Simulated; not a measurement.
# Pt2Na4O4, LDA: a self-consistent calculation at fixed positions

Program: an electronic-structure code (development build), plane waves with its own PAW datasets. The cell is a known structure type with other elements put in, then strained and with its atoms displaced. It was generated, and needn't be a real material.

## Input

Lengths are in Å, energies in eV and positions fractional. Keys for the starting density, mixing and convergence are left out.

```yaml
crystal:
  lattice:
    - [2.948474, 0.004356, 0.051039]
    - [1.466406, -5.234065, -0.097378]
    - [-0.149861, -0.200708, -8.884334]
  atoms:
    - { symbol: Pt, position: [0.116369, 0.758435, 0.993085] }
    - { symbol: Pt, position: [0.854535, 0.255363, 0.498811] }
    - { symbol: Na, position: [0.375349, 0.213575, 0.152258] }
    - { symbol: Na, position: [0.587823, 0.788786, 0.651529] }
    - { symbol: Na, position: [0.14187, 0.691245, 0.327642] }
    - { symbol: Na, position: [0.840888, 0.28718, 0.833447] }
    - { symbol: O, position: [0.479386, 0.033204, 0.404528] }
    - { symbol: O, position: [0.522912, 0.955621, 0.914201] }
    - { symbol: O, position: [0.293495, 0.42496, 0.593187] }
    - { symbol: O, position: [0.735729, 0.554775, 0.099769] }
kpoints:
  mp_grid: { grid: [6, 4, 2], shift: [0.0, 0.0, 0.0] }
magnetization:
  spin_polarized: false
scf:
  occupations: { method: fermi_dirac }
  lower_state_search: "off"
hamiltonian:
  pseudopotentials: { kind: paw }
  xc: lda
basis:
  ecutwfc: 420
```

## Result

- Free energy: -32577.5071 eV per cell, -3257.7507 eV per atom (its zero depends on the PAW datasets)
- Energy extrapolated to zero smearing: -32577.5070 eV per cell
- Valence electrons: 96
- k-points at the start of the run: 28
- Spin: not polarised

Electrons near each atom are the smooth valence density's integral over a sphere (radii in Å: Pt 1.40, Na 1.40, O 0.95). The spheres may overlap, only waves up to 11 Å⁻¹ are summed, and the values aren't ionic charges.

| Atom | Electrons |
|---|---|
| Pt 1 | 17.66 |
| Pt 2 | 17.52 |
| Na 3 | 8.42 |
| Na 4 | 8.34 |
| Na 5 | 8.36 |
| Na 6 | 8.36 |
| O 7 | 5.61 |
| O 8 | 5.77 |
| O 9 | 5.73 |
| O 10 | 5.66 |

Long-wave Fourier components of the smooth valence density, as the integral over the cell of the density times exp(-iG·r), in electrons:

| h k l | d, Å | Re | Im |
|---|---|---|---|
| 0 0 1 | 8.873 | 0.27 | -0.11 |
| 0 1 0 | 5.232 | -0.10 | -0.63 |
| 0 1 1 | 4.600 | 2.43 | 19.5 |
| 0 0 2 | 4.437 | 23.1 | -0.30 |
| 0 1 -1 | 4.419 | 0.56 | 17.0 |
| 0 1 2 | 3.463 | 1.06 | 9.87 |
| 0 1 -2 | 3.310 | 3.21 | -10.2 |
| 0 0 3 | 2.958 | 0.09 | 2.21 |
| 1 0 0 | 2.838 | 1.35 | 0.68 |
| 1 1 0 | 2.836 | 2.34 | 0.39 |
| 1 0 -1 | 2.740 | 13.2 | -5.20 |
| 1 1 -1 | 2.717 | -11.3 | 3.20 |
| 1 1 1 | 2.685 | 9.93 | 7.84 |
| 1 0 1 | 2.668 | -8.69 | -7.39 |

This state isn't known to be the ground state.
